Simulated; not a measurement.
# CoO3La, r2SCAN: a self-consistent calculation at fixed positions

Program: an electronic-structure code (development build), plane waves with its own PAW datasets. The cell is a known structure type with other elements put in, at an estimated volume. It was generated, and needn't be a real material.

## Input

Lengths are in Å, energies in eV and positions fractional. Keys for the starting density, mixing and convergence are left out.

```yaml
crystal:
  lattice:
    - [3.92090444, 0.0, 0.0]
    - [0.0, 3.92090444, 0.0]
    - [0.0, 0.0, 3.92090444]
  atoms:
    - { symbol: Co, position: [0.0, 0.0, 0.0], spin: 4.0 }
    - { symbol: O, position: [0.5, 0.0, 0.0] }
    - { symbol: O, position: [0.0, 0.5, 0.0] }
    - { symbol: O, position: [0.0, 0.0, 0.5] }
    - { symbol: La, position: [0.5, 0.5, 0.5] }
kpoints:
  mp_grid: { grid: [5, 5, 5], shift: [0.5, 0.5, 0.5] }
magnetization:
  spin_polarized: true
scf:
  occupations: { method: fermi_dirac, width: 0.0632 }
hamiltonian:
  pseudopotentials: { kind: paw }
  xc: r2scan
basis:
  ecutwfc: 500
```

## Result

- Free energy: -13106.5803 eV per cell, -2621.3161 eV per atom (its zero depends on the PAW datasets)
- Energy extrapolated to zero smearing: -13106.5749 eV per cell
- Valence electrons: 46
- k-points at the start of the run: 63 (the crystal's symmetry wasn't imposed)
- Spin: collinear
- Total spin moment of the cell: about 2.1 μB

Electrons near each atom are the smooth valence density's integral over a sphere (radii in Å: Co 1.39, O 0.95, La 1.40). The spheres may overlap, only waves up to 11 Å⁻¹ are summed, and the values aren't ionic charges. The spin moments are the program's own, from other spheres that don't overlap.

| Atom | Electrons | Spin moment, μB |
|---|---|---|
| Co 1 | 17.32 | 1.90 |
| O 2 | 5.70 | 0.01 |
| O 3 | 5.70 | 0.01 |
| O 4 | 5.70 | 0.01 |
| La 5 | 8.02 | 0.00 |

Long-wave Fourier components of the smooth valence density, as its integral over the cell times exp(-iG·r), in electrons:

| h k l | d, Å | Re | Im |
|---|---|---|---|
| 0 0 1 | 3.921 | 13.3 | 0.00 |
| 0 1 0 | 3.921 | 13.3 | 0.00 |
| 1 0 0 | 3.921 | 13.3 | 0.00 |
| 0 1 1 | 2.772 | 11.1 | 0.00 |
| 0 1 -1 | 2.772 | 11.0 | 0.00 |
| 1 0 1 | 2.772 | 11.0 | 0.00 |
| 1 0 -1 | 2.772 | 11.1 | 0.00 |
| 1 1 0 | 2.772 | 11.0 | 0.00 |
| 1 -1 0 | 2.772 | 11.1 | 0.00 |
| 1 1 1 | 2.264 | -2.30 | 0.00 |
| 1 1 -1 | 2.264 | -2.30 | 0.00 |
| 1 -1 1 | 2.264 | -2.30 | 0.00 |
| 1 -1 -1 | 2.264 | -2.27 | 0.00 |
| 0 0 2 | 1.960 | 19.4 | 0.00 |

This state isn't known to be the ground state.
